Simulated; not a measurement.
# Li2AgIn, PBE: a self-consistent calculation at fixed positions

Program: an electronic-structure code (development build), plane waves with its own PAW datasets. The cell is strained, with displaced atoms. It was generated, and needn't be a real material.

## Input

Lengths are in Å, energies in eV and positions fractional. Keys for the starting density, mixing and convergence are left out.

```yaml
crystal:
  lattice:
    - [-0.090701, 3.066969, 3.243583]
    - [3.376706, -0.131172, 3.284053]
    - [3.355593, 3.086327, -0.110059]
  atoms:
    - { symbol: Li, position: [0.268736, 0.24143, 0.286548] }
    - { symbol: Ag, position: [0.718475, 0.72212, 0.770694] }
    - { symbol: In, position: [0.039001, 0.978969, 0.976149] }
    - { symbol: Li, position: [0.463576, 0.464915, 0.509697] }
kpoints:
  mp_grid: { grid: [5, 5, 5], shift: [0.5, 0.0, 0.0] }
magnetization:
  spin_polarized: false
scf:
  occupations: { method: fermi_dirac }
  lower_state_search: "off"
hamiltonian:
  pseudopotentials: { kind: paw }
  xc: pbe
basis:
  ecutwfc: 420
```

## Result

- Free energy: -13598.6512 eV per cell, -3399.6628 eV per atom (its zero depends on the PAW datasets)
- Energy extrapolated to zero smearing: -13598.6292 eV per cell
- Valence electrons: 38
- k-points at the start of the run: 63
- Spin: not polarised

Electrons near each atom are the smooth valence density's integral over a sphere (radii in Å: Li 1.40, Ag 1.40, In 1.40). The spheres may overlap, only waves up to 11 Å⁻¹ are summed, and the values aren't ionic charges.

| Atom | Electrons |
|---|---|
| Li 1 | 2.73 |
| Ag 2 | 18.11 |
| In 3 | 11.54 |
| Li 4 | 2.69 |

Long-wave Fourier components of the smooth valence density, as the integral over the cell of the density times exp(-iG·r), in electrons:

| h k l | d, Å | Re | Im |
|---|---|---|---|
| 0 1 0 | 3.872 | 4.53 | 13.1 |
| 0 0 1 | 3.834 | 8.28 | 13.9 |
| 1 0 0 | 3.799 | 3.59 | 9.53 |
| 1 1 1 | 3.664 | 11.0 | -12.4 |
| 0 1 1 | 3.409 | -5.66 | 2.40 |
| 1 1 0 | 3.316 | -4.61 | -4.88 |
| 1 0 1 | 3.138 | -5.09 | -0.68 |
| 1 0 -1 | 2.403 | 18.4 | 1.69 |
| 1 2 1 | 2.351 | 17.9 | 5.62 |
| 1 -1 0 | 2.350 | 18.7 | -2.16 |
| 0 1 -1 | 2.335 | 18.4 | 3.80 |
| 1 1 2 | 2.270 | 18.0 | 1.86 |
| 2 1 1 | 2.227 | 16.7 | 3.21 |
| 1 -1 -1 | 2.058 | 3.97 | -9.61 |

This state isn't known to be the ground state.
